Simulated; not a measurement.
# Tl3SbSe4, PBE: a self-consistent calculation at fixed positions

Program: an electronic-structure code (development build), plane waves with its own PAW datasets. The cell is a known structure type with other elements put in, at an estimated volume. It was generated, and needn't be a real material.

## Input

Lengths are in Å, energies in eV and positions fractional. Keys for the starting density, mixing and convergence are left out.

```yaml
crystal:
  lattice:
    - [0.0, 6.192726, 0.0]
    - [6.192726, 0.0, 0.0]
    - [3.096363, 3.096363, -6.169862]
  atoms:
    - { symbol: Tl, position: [0.5, 0.5, 0.0] }
    - { symbol: Sb, position: [0.0, 0.0, 0.0] }
    - { symbol: Se, position: [0.61081, 0.61081, 0.26258] }
    - { symbol: Se, position: [0.38919, 0.87339, 0.73742] }
    - { symbol: Se, position: [0.12661, 0.12661, 0.26258] }
    - { symbol: Se, position: [0.87339, 0.38919, 0.73742] }
    - { symbol: Tl, position: [0.75, 0.25, 0.5] }
    - { symbol: Tl, position: [0.25, 0.75, 0.5] }
kpoints:
  mp_grid: { grid: [3, 3, 3], shift: [0.0, 0.0, 0.0] }
magnetization:
  spin_polarized: false
scf:
  occupations: { method: cold, width: 0.0101 }
  lower_state_search: "off"
hamiltonian:
  pseudopotentials: { kind: paw }
  xc: pbe
basis:
  ecutwfc: 420
```

## Result

- Free energy: -62691.4182 eV per cell, -7836.4273 eV per atom (its zero depends on the PAW datasets)
- Energy extrapolated to zero smearing: -62691.4179 eV per cell
- Valence electrons: 118
- k-points at the start of the run: 6
- Spin: not polarised

Electrons near each atom are the smooth valence density's integral over a sphere (radii in Å: Tl 1.40, Sb 1.40, Se 1.40). The spheres may overlap, only waves up to 11 Å⁻¹ are summed, and the values aren't ionic charges.

| Atom | Electrons |
|---|---|
| Tl 1 | 11.40 |
| Sb 2 | 12.91 |
| Se 3 | 15.10 |
| Se 4 | 15.10 |
| Se 5 | 15.10 |
| Se 6 | 15.10 |
| Tl 7 | 11.42 |
| Tl 8 | 11.42 |

Long-wave Fourier components of the smooth valence density, as its integral over the cell times exp(-iG·r), in electrons:

| h k l | d, Å | Re | Im |
|---|---|---|---|
| 0 0 1 | 6.170 | -2.66 | 0.00 |
| 1 1 1 | 4.379 | 2.07 | 0.00 |
| 1 -1 0 | 4.379 | 2.07 | 0.00 |
| 1 1 0 | 3.571 | 34.4 | -48.0 |
| 1 1 2 | 3.571 | 34.4 | 48.0 |
| 1 -1 1 | 3.571 | 34.4 | -48.0 |
| 1 -1 -1 | 3.571 | 34.4 | 48.0 |
| 0 1 2 | 3.426 | 3.69 | 0.00 |
| 0 1 -1 | 3.426 | 3.69 | 0.00 |
| 1 0 2 | 3.426 | 3.69 | 0.00 |
| 1 0 -1 | 3.426 | 3.69 | 0.00 |
| 0 2 1 | 3.096 | -13.6 | 0.00 |
| 2 0 1 | 3.096 | -13.6 | 0.00 |
| 0 0 2 | 3.085 | -13.4 | 0.00 |

This state isn't known to be the ground state.
